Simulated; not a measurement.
# Hg2I4Sn, PBE: a self-consistent calculation at fixed positions

Program: an electronic-structure code (development build), plane waves with its own PAW datasets. The cell is a known structure type with other elements put in, at an estimated volume. It was generated, and needn't be a real material.

## Input

Lengths are in Å, energies in eV and positions fractional. Keys for the starting density, mixing and convergence are left out.

```yaml
crystal:
  lattice:
    - [0.0, 6.524202, 0.0]
    - [6.524202, 0.0, 0.0]
    - [3.262101, 3.262101, -6.525896]
  atoms:
    - { symbol: Hg, position: [0.5, 0.5, 0.0] }
    - { symbol: Hg, position: [0.25, 0.75, 0.5] }
    - { symbol: I, position: [0.876, 0.3123, 0.7792] }
    - { symbol: I, position: [0.6877, 0.6552, 0.2208] }
    - { symbol: I, position: [0.3448, 0.9085, 0.7792] }
    - { symbol: I, position: [0.0915, 0.124, 0.2208] }
    - { symbol: Sn, position: [0.75, 0.25, 0.5] }
kpoints:
  mp_grid: { grid: [3, 3, 3], shift: [0.0, 0.0, 0.0] }
magnetization:
  spin_polarized: false
scf:
  occupations: { method: gaussian, width: 0.2077 }
  lower_state_search: "off"
hamiltonian:
  pseudopotentials: { kind: paw }
  xc: pbe
basis:
  ecutwfc: 420
```

## Result

- Free energy: -63702.6773 eV per cell, -9100.3825 eV per atom (its zero depends on the PAW datasets)
- Energy extrapolated to zero smearing: -63702.6060 eV per cell
- Valence electrons: 122
- k-points at the start of the run: 6
- Spin: not polarised

Electrons near each atom are the smooth valence density's integral over a sphere (radii in Å: Hg 1.40, I 1.40, Sn 1.40). The spheres may overlap, only waves up to 11 Å⁻¹ are summed, and the values aren't ionic charges.

| Atom | Electrons |
|---|---|
| Hg 1 | 18.51 |
| Hg 2 | 18.52 |
| I 3 | 15.09 |
| I 4 | 15.09 |
| I 5 | 15.09 |
| I 6 | 15.09 |
| Sn 7 | 12.21 |

Long-wave Fourier components of the smooth valence density, as its integral over the cell times exp(-iG·r), in electrons:

| h k l | d, Å | Re | Im |
|---|---|---|---|
| 0 0 1 | 6.526 | -1.15 | 0.00 |
| 0 1 0 | 5.836 | -8.54 | 2.05 |
| 0 1 1 | 5.836 | -8.54 | -2.05 |
| 1 0 0 | 5.836 | -8.54 | -2.05 |
| 1 0 1 | 5.836 | -8.54 | 2.05 |
| 1 1 1 | 4.613 | -9.17 | 0.00 |
| 1 -1 0 | 4.613 | -9.17 | 0.00 |
| 1 1 0 | 3.767 | 39.1 | -44.7 |
| 1 1 2 | 3.767 | 39.1 | 44.7 |
| 1 -1 1 | 3.767 | 39.1 | -44.7 |
| 1 -1 -1 | 3.767 | 39.1 | 44.7 |
| 0 1 2 | 3.620 | -18.7 | 9.10 |
| 0 1 -1 | 3.620 | -18.7 | -9.10 |
| 1 0 2 | 3.620 | -18.7 | -9.10 |

This state isn't known to be the ground state.
